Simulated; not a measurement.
# Ag4In2Li2, a composed functional: a self-consistent calculation at fixed positions

Program: an electronic-structure code (development build), plane waves with its own PAW datasets. The cell is strained, with displaced atoms. It was generated, and needn't be a real material.

## Input

Lengths are in Å, energies in eV and positions fractional. Keys for the starting density, mixing and convergence are left out.

```yaml
crystal:
  lattice:
    - [-3.224096, 6.51821, 3.251204]
    - [3.218019, 0.012668, 3.219791]
    - [3.235483, 3.267196, -0.004796]
  atoms:
    - { symbol: Ag, position: [0.13971, 0.402162, 0.208258] }
    - { symbol: Ag, position: [0.636869, 0.886708, 0.259937] }
    - { symbol: Ag, position: [0.394879, 0.14695, 0.743254] }
    - { symbol: Ag, position: [0.871537, 0.654675, 0.716937] }
    - { symbol: In, position: [0.976937, 0.966118, 0.035768] }
    - { symbol: In, position: [0.494136, 0.526444, 0.005395] }
    - { symbol: Li, position: [0.240837, 0.789236, 0.509917] }
    - { symbol: Li, position: [0.75412, 0.279226, 0.454713] }
kpoints:
  mp_grid: { grid: [3, 5, 5], shift: [0.0, 0.5, 0.0] }
magnetization:
  spin_polarized: false
scf:
  occupations: { method: fermi_dirac }
  lower_state_search: "off"
hamiltonian:
  pseudopotentials: { kind: paw }
  xc:
    exchange: { pbe: { weight: 1.0, kappa: 0.489, mu: 0.11 } }
    correlation: pbe
basis:
  ecutwfc: 420
```

## Result

- Free energy: -41405.6679 eV per cell, -5175.7085 eV per atom (its zero depends on the PAW datasets)
- Energy extrapolated to zero smearing: -41405.6326 eV per cell
- Valence electrons: 108
- k-points at the start of the run: 38
- Spin: not polarised

Electrons near each atom are the smooth valence density's integral over a sphere (radii in Å: Ag 1.40, In 1.40, Li 1.40). The spheres may overlap, only waves up to 11 Å⁻¹ are summed, and the values aren't ionic charges.

| Atom | Electrons |
|---|---|
| Ag 1 | 18.11 |
| Ag 2 | 18.17 |
| Ag 3 | 18.11 |
| Ag 4 | 18.16 |
| In 5 | 11.66 |
| In 6 | 11.64 |
| Li 7 | 2.81 |
| Li 8 | 2.90 |

Long-wave Fourier components of the smooth valence density, as the integral over the cell of the density times exp(-iG·r), in electrons:

| h k l | d, Å | Re | Im |
|---|---|---|---|
| 1 0 0 | 7.494 | -1.86 | 2.98 |
| 1 0 1 | 3.928 | 0.79 | -7.34 |
| 0 1 1 | 3.896 | -1.95 | -1.75 |
| 0 1 0 | 3.887 | -0.25 | 4.96 |
| 0 0 1 | 3.750 | 12.8 | -2.56 |
| 2 0 0 | 3.747 | 11.4 | 3.02 |
| 1 1 1 | 3.742 | 14.0 | 0.14 |
| 1 -1 0 | 3.723 | 15.6 | 0.49 |
| 2 0 1 | 3.260 | -32.3 | 2.63 |
| 1 1 0 | 3.230 | -32.5 | 12.1 |
| 1 -1 -1 | 3.228 | -33.3 | 5.62 |
| 2 1 1 | 2.981 | 2.96 | 8.04 |
| 1 0 -1 | 2.974 | 0.93 | -1.41 |
| 2 -1 0 | 2.965 | 2.09 | 2.45 |

This state isn't known to be the ground state.
